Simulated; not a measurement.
# TaCuN2, a composed functional: a self-consistent calculation at fixed positions

Program: an electronic-structure code (development build), plane waves with its own PAW datasets. The cell is strained, with displaced atoms. It was generated, and needn't be a real material.

## Input

Lengths are in Å, energies in eV and positions fractional. Keys for the starting density, mixing and convergence are left out.

```yaml
crystal:
  lattice:
    - [3.17676, -0.008122, 0.033266]
    - [-1.595414, 2.726027, -0.006431]
    - [0.066349, -1.792805, 5.813919]
  atoms:
    - { symbol: Ta, position: [0.501391, 0.008006, 0.499958] }
    - { symbol: Cu, position: [0.05909, 0.013584, 0.008172], spin: 1.0 }
    - { symbol: "N", position: [0.079551, 0.203272, 0.349114] }
    - { symbol: "N", position: [0.882122, 0.750834, 0.655381] }
kpoints:
  mp_grid: { grid: [4, 4, 2], shift: [0, 0, 0] }
magnetization:
  spin_polarized: true
scf:
  occupations: { method: gaussian, width: 0.0825 }
hamiltonian:
  pseudopotentials: { kind: paw }
  xc: { preset: r2scan0, exx: 0.252 }
basis:
  ecutwfc: 500
```

## Result

The hybrid ran on the mesh above. Its free energy and density were then corrected to a 7×7×3 mesh, by adding the change that an r2SCAN run showed between the two meshes.

- Free energy: -17340.0496 eV per cell, -4335.0124 eV per atom (its zero depends on the PAW datasets)
- Valence electrons: 42
- k-points at the start of the run: 20
- Spin: collinear, with every site's spin moment under 0.01 μB

Electrons near each atom are the smooth valence density's integral over a sphere (radii in Å: Ta 1.40, Cu 1.40, N 1.02). The spheres may overlap, only waves up to 11 Å⁻¹ are summed, and the values aren't ionic charges.

| Atom | Electrons |
|---|---|
| Ta 1 | 11.92 |
| Cu 2 | 18.49 |
| N 3 | 5.24 |
| N 4 | 5.20 |

Long-wave Fourier components of the smooth valence density, as its integral over the cell times exp(-iG·r), in electrons:

| h k l | d, Å | Re | Im |
|---|---|---|---|
| 0 0 1 | 5.820 | 1.81 | -0.82 |
| 0 0 2 | 2.910 | 18.2 | -1.41 |
| 1 0 0 | 2.713 | 12.6 | -4.34 |
| 1 -1 0 | 2.710 | 12.2 | -4.27 |
| 0 1 -1 | 2.686 | 12.9 | 0.58 |
| 1 -1 1 | 2.634 | 19.6 | -4.35 |
| 0 1 0 | 2.604 | 19.8 | -1.31 |
| 1 0 -1 | 2.595 | 18.3 | -4.31 |
| 1 0 1 | 2.342 | 11.2 | -5.87 |
| 1 -1 -1 | 2.312 | 11.6 | -2.71 |
| 0 1 -2 | 2.302 | 12.1 | -0.92 |
| 1 -1 2 | 2.176 | 2.70 | -4.58 |
| 0 1 1 | 2.155 | 3.74 | -2.04 |
| 1 0 -2 | 2.131 | 3.85 | -3.76 |

This state isn't known to be the ground state.
